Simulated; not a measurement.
# O8Er2Cr2, PBE: a self-consistent calculation at fixed positions

Program: an electronic-structure code (development build), plane waves with its own PAW datasets. The cell matches entry 1531650 of the Crystallography Open Database, at 1.009 times its volume per atom.

## Input

Lengths are in Å, energies in eV and positions fractional. Keys for the starting density, mixing and convergence are left out.

```yaml
crystal:
  lattice:
    - [-3.541926, 3.541926, 3.110094]
    - [3.541926, -3.541926, 3.110094]
    - [3.541926, 3.541926, -3.110094]
  atoms:
    - { symbol: O, position: [0.632, 0.199, 0.433] }
    - { symbol: O, position: [0.199, 0.266, 0.567] }
    - { symbol: O, position: [0.266, 0.199, 0.067] }
    - { symbol: O, position: [0.199, 0.632, 0.933] }
    - { symbol: O, position: [0.368, 0.801, 0.567] }
    - { symbol: O, position: [0.801, 0.368, 0.067] }
    - { symbol: O, position: [0.734, 0.801, 0.933] }
    - { symbol: O, position: [0.801, 0.734, 0.433] }
    - { symbol: Er, position: [0.875, 0.125, 0.75] }
    - { symbol: Er, position: [0.125, 0.875, 0.25] }
    - { symbol: Cr, position: [0.625, 0.375, 0.25] }
    - { symbol: Cr, position: [0.375, 0.625, 0.75] }
kpoints:
  mp_grid: { grid: [4, 4, 4], shift: [0.5, 0.5, 0.5] }
magnetization:
  spin_polarized: false
scf:
  occupations: { method: fermi_dirac }
  lower_state_search: "off"
hamiltonian:
  pseudopotentials: { kind: paw }
  xc: pbe
basis:
  ecutwfc: 420
```

## Result

- Free energy: -35477.2005 eV per cell, -2956.4334 eV per atom (its zero depends on the PAW datasets)
- Energy extrapolated to zero smearing: -35476.6059 eV per cell
- Valence electrons: 120
- k-points at the start of the run: 11
- Spin: not polarised

Electrons near each atom are the smooth valence density's integral over a sphere (radii in Å: O 0.95, Er 1.40, Cr 1.40). The spheres may overlap, only waves up to 11 Å⁻¹ are summed, and the values aren't ionic charges.

| Atom | Electrons |
|---|---|
| O 1 | 5.71 |
| O 2 | 5.71 |
| O 3 | 5.71 |
| O 4 | 5.71 |
| O 5 | 5.71 |
| O 6 | 5.71 |
| O 7 | 5.71 |
| O 8 | 5.71 |
| Er 9 | 20.09 |
| Er 10 | 20.09 |
| Cr 11 | 16.13 |
| Cr 12 | 16.13 |

Long-wave Fourier components of the smooth valence density, as its integral over the cell times exp(-iG·r), in electrons:

| h k l | d, Å | Re | Im |
|---|---|---|---|
| 0 1 0 | 4.674 | 7.72 | 0.00 |
| 0 1 -1 | 4.674 | -7.72 | 0.00 |
| 1 0 0 | 4.674 | 7.72 | 0.00 |
| 1 0 -1 | 4.674 | 7.72 | 0.00 |
| 1 -1 1 | 3.542 | -58.6 | 0.00 |
| 1 -1 -1 | 3.542 | 58.6 | 0.00 |
| 2 -1 -1 | 2.823 | -2.97 | 0.00 |
| 0 1 1 | 2.823 | -2.97 | 0.00 |
| 0 1 -2 | 2.823 | 2.97 | 0.00 |
| 1 0 1 | 2.823 | 2.97 | 0.00 |
| 1 0 -2 | 2.823 | 2.97 | 0.00 |
| 1 -2 0 | 2.823 | 2.97 | 0.00 |
| 1 -2 1 | 2.823 | 2.97 | 0.00 |
| 2 -1 0 | 2.823 | 2.97 | 0.00 |

This state isn't known to be the ground state.
